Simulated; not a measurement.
# PbDyAu, PBE: a self-consistent calculation at fixed positions

Program: an electronic-structure code (development build), plane waves with its own PAW datasets. The cell is a slab in vacuum. It was generated, and needn't be a real material.

## Input

Lengths are in Å, energies in eV and positions fractional. Keys for the starting density, mixing and convergence are left out.

```yaml
crystal:
  lattice:
    - [4.638291, 0.0, 0.0]
    - [2.110673, -4.113912, 0.0]
    - [0.0, 0.0, 18.95661906]
  atoms:
    - { symbol: Pb, position: [0.110446, 0.044904, 0.44839219] }
    - { symbol: Dy, position: [0.839681, 0.712295, 0.55160781] }
    - { symbol: Au, position: [0.429662, 0.446788, 0.50900158] }
kpoints:
  mp_grid: { grid: [4, 5, 1], shift: [0.5, 0.5, 0.0] }
magnetization:
  spin_polarized: true
scf:
  occupations: { method: fermi_dirac }
hamiltonian:
  pseudopotentials: { kind: paw }
  xc: pbe
efield:
  axis: 3
  dipole_correction: true
  amplitude: 0.121
basis:
  ecutwfc: 420
```

## Result

- Free energy: -35660.6489 eV per cell, -11886.8830 eV per atom (its zero depends on the PAW datasets)
- Energy extrapolated to zero smearing: -35660.5426 eV per cell
- Valence electrons: 53
- k-points at the start of the run: 10
- Spin: collinear
- Total spin moment of the cell: about 4.7 μB

Electrons near each atom are the smooth valence density's integral over a sphere (radii in Å: Pb 1.40, Dy 1.40, Au 1.40). The spheres may overlap, only waves up to 11 Å⁻¹ are summed, and the values aren't ionic charges. The spin moments are the program's own, from other spheres that don't overlap.

| Atom | Electrons | Spin moment, μB |
|---|---|---|
| Pb 1 | 12.06 | 0.01 |
| Dy 2 | 17.92 | 4.53 |
| Au 3 | 18.01 | 0.01 |

Long-wave Fourier components of the smooth valence density, as the integral over the cell of the density times exp(-iG·r), in electrons:

| h k l | d, Å | Re | Im |
|---|---|---|---|
| 0 0 1 | 18.957 | -50.4 | 2.88 |
| 0 0 2 | 9.478 | 43.4 | -5.48 |
| 0 0 3 | 6.319 | -33.4 | 7.56 |
| 0 0 4 | 4.739 | 22.5 | -8.94 |
| 1 0 0 | 4.127 | 2.34 | 0.20 |
| 0 1 0 | 4.114 | -7.98 | 7.11 |
| 1 0 1 | 4.032 | -7.10 | -0.55 |
| 1 0 -1 | 4.032 | 4.00 | 0.67 |
| 0 1 1 | 4.020 | 3.06 | -11.3 |
| 0 1 -1 | 4.020 | 13.3 | -1.70 |
| 1 1 0 | 3.952 | 1.54 | 6.89 |
| 1 1 1 | 3.869 | -6.37 | -12.4 |
| 1 1 -1 | 3.869 | 2.59 | -1.57 |
| 0 0 5 | 3.791 | -12.2 | 9.48 |

This state isn't known to be the ground state. An open f shell has many self-consistent states, and a run often ends in a higher one.
